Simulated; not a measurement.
# Te4AgAl2, PBE: a self-consistent calculation at fixed positions

Program: an electronic-structure code (development build), plane waves with its own PAW datasets. The cell is a known structure type with other elements put in, at an estimated volume. It was generated, and needn't be a real material.

## Input

Lengths are in Å, energies in eV and positions fractional. Keys for the starting density, mixing and convergence are left out.

```yaml
crystal:
  lattice:
    - [0.0, 5.89993, 0.0]
    - [5.89993, 0.0, 0.0]
    - [2.949965, 2.949965, -5.992193]
  atoms:
    - { symbol: Te, position: [0.375, 0.375, 0.75] }
    - { symbol: Te, position: [0.625, 0.125, 0.25] }
    - { symbol: Te, position: [0.875, 0.875, 0.75] }
    - { symbol: Te, position: [0.125, 0.625, 0.25] }
    - { symbol: Ag, position: [0.0, 0.0, 0.0] }
    - { symbol: Al, position: [0.75, 0.25, 0.5] }
    - { symbol: Al, position: [0.5, 0.5, 0.0] }
kpoints:
  mp_grid: { grid: [4, 4, 3], shift: [0.0, 0.0, 0.5] }
magnetization:
  spin_polarized: false
scf:
  occupations: { method: fermi_dirac }
  lower_state_search: "off"
hamiltonian:
  pseudopotentials: { kind: paw }
  xc: pbe
basis:
  ecutwfc: 420
```

## Result

- Free energy: -36586.6973 eV per cell, -5226.6710 eV per atom (its zero depends on the PAW datasets)
- Energy extrapolated to zero smearing: -36586.6256 eV per cell
- Valence electrons: 89
- k-points at the start of the run: 26
- Spin: not polarised

Electrons near each atom are the smooth valence density's integral over a sphere (radii in Å: Te 1.40, Ag 1.40, Al 1.40). The spheres may overlap, only waves up to 11 Å⁻¹ are summed, and the values aren't ionic charges.

| Atom | Electrons |
|---|---|
| Te 1 | 14.25 |
| Te 2 | 14.25 |
| Te 3 | 14.25 |
| Te 4 | 14.25 |
| Ag 5 | 18.36 |
| Al 6 | 2.22 |
| Al 7 | 2.22 |

Long-wave Fourier components of the smooth valence density, as its integral over the cell times exp(-iG·r), in electrons:

| h k l | d, Å | Re | Im |
|---|---|---|---|
| 0 0 1 | 5.992 | 16.9 | 0.00 |
| 0 1 0 | 5.293 | 14.7 | -1.65 |
| 0 1 1 | 5.293 | 14.7 | 1.65 |
| 1 0 0 | 5.293 | 14.7 | 1.65 |
| 1 0 1 | 5.293 | 14.7 | -1.65 |
| 1 1 1 | 4.172 | 15.1 | 0.00 |
| 1 -1 0 | 4.172 | 15.1 | 0.00 |
| 1 1 0 | 3.424 | 15.3 | 41.8 |
| 1 1 2 | 3.424 | 15.3 | -41.8 |
| 1 -1 1 | 3.424 | 15.3 | 41.8 |
| 1 -1 -1 | 3.424 | 15.3 | -41.8 |
| 0 1 2 | 3.308 | 12.8 | -0.57 |
| 0 1 -1 | 3.308 | 12.8 | 0.57 |
| 1 0 2 | 3.308 | 12.8 | 0.57 |

This state isn't known to be the ground state.
